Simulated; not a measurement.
# Ga2Sn8Mg2, PBE: a self-consistent calculation at fixed positions

Program: an electronic-structure code (development build), plane waves with its own PAW datasets. The cell is a known structure type with other elements put in, then strained and with its atoms displaced. It was generated, and needn't be a real material.

## Input

Lengths are in Å, energies in eV and positions fractional. Keys for the starting density, mixing and convergence are left out.

```yaml
crystal:
  lattice:
    - [-0.038917, 6.943287, 0.030634]
    - [6.849411, -0.038917, 0.001024]
    - [3.404399, 3.426802, -5.717538]
  atoms:
    - { symbol: Ga, position: [0.203781, 0.286878, 0.527292] }
    - { symbol: Ga, position: [0.760309, 0.76328, 0.51033] }
    - { symbol: Sn, position: [0.73976, 0.506216, 0.29232] }
    - { symbol: Sn, position: [0.555588, 0.05244, 0.282764] }
    - { symbol: Sn, position: [0.012069, 0.209098, 0.251639] }
    - { symbol: Sn, position: [0.20478, 0.740544, 0.274589] }
    - { symbol: Sn, position: [0.761735, 0.337844, 0.713663] }
    - { symbol: Sn, position: [0.969497, 0.774524, 0.750919] }
    - { symbol: Sn, position: [0.516164, 0.942585, 0.696925] }
    - { symbol: Sn, position: [0.274968, 0.481016, 0.722606] }
    - { symbol: Mg, position: [0.00525, 0.999788, 0.982173] }
    - { symbol: Mg, position: [0.541951, 0.575174, 0.935136] }
kpoints:
  mp_grid: { grid: [3, 3, 3], shift: [0.5, 0.0, 0.5] }
magnetization:
  spin_polarized: false
scf:
  occupations: { method: fermi_dirac }
  lower_state_search: "off"
hamiltonian:
  pseudopotentials: { kind: paw }
  xc: pbe
basis:
  ecutwfc: 420
```

## Result

- Free energy: -59602.7324 eV per cell, -4966.8944 eV per atom (its zero depends on the PAW datasets)
- Energy extrapolated to zero smearing: -59602.6146 eV per cell
- Valence electrons: 158
- k-points at the start of the run: 14
- Spin: not polarised

Electrons near each atom are the smooth valence density's integral over a sphere (radii in Å: Ga 1.40, Sn 1.40, Mg 1.40). The spheres may overlap, only waves up to 11 Å⁻¹ are summed, and the values aren't ionic charges.

| Atom | Electrons |
|---|---|
| Ga 1 | 12.06 |
| Ga 2 | 12.50 |
| Sn 3 | 12.28 |
| Sn 4 | 12.26 |
| Sn 5 | 12.28 |
| Sn 6 | 12.22 |
| Sn 7 | 12.33 |
| Sn 8 | 12.32 |
| Sn 9 | 12.50 |
| Sn 10 | 12.32 |
| Mg 11 | 9.03 |
| Mg 12 | 9.29 |

Long-wave Fourier components of the smooth valence density, as its integral over the cell times exp(-iG·r), in electrons:

| h k l | d, Å | Re | Im |
|---|---|---|---|
| 1 0 0 | 5.962 | 6.49 | 9.72 |
| 1 0 1 | 5.916 | 2.94 | -7.74 |
| 0 1 0 | 5.881 | -4.11 | 5.72 |
| 0 1 1 | 5.879 | -4.04 | -6.25 |
| 0 0 1 | 5.733 | -21.9 | 6.92 |
| 1 -1 0 | 4.904 | 7.36 | 4.49 |
| 1 1 1 | 4.848 | 15.7 | -9.55 |
| 1 -1 -1 | 3.737 | 6.67 | -13.3 |
| 1 -1 1 | 3.716 | -0.07 | 6.71 |
| 1 1 0 | 3.714 | -4.64 | -3.30 |
| 1 1 2 | 3.690 | -6.62 | 7.28 |
| 2 0 1 | 3.471 | 17.4 | 3.60 |
| 0 2 1 | 3.425 | -4.09 | -10.1 |
| 1 0 -1 | 3.361 | 1.82 | 3.15 |

This state isn't known to be the ground state.
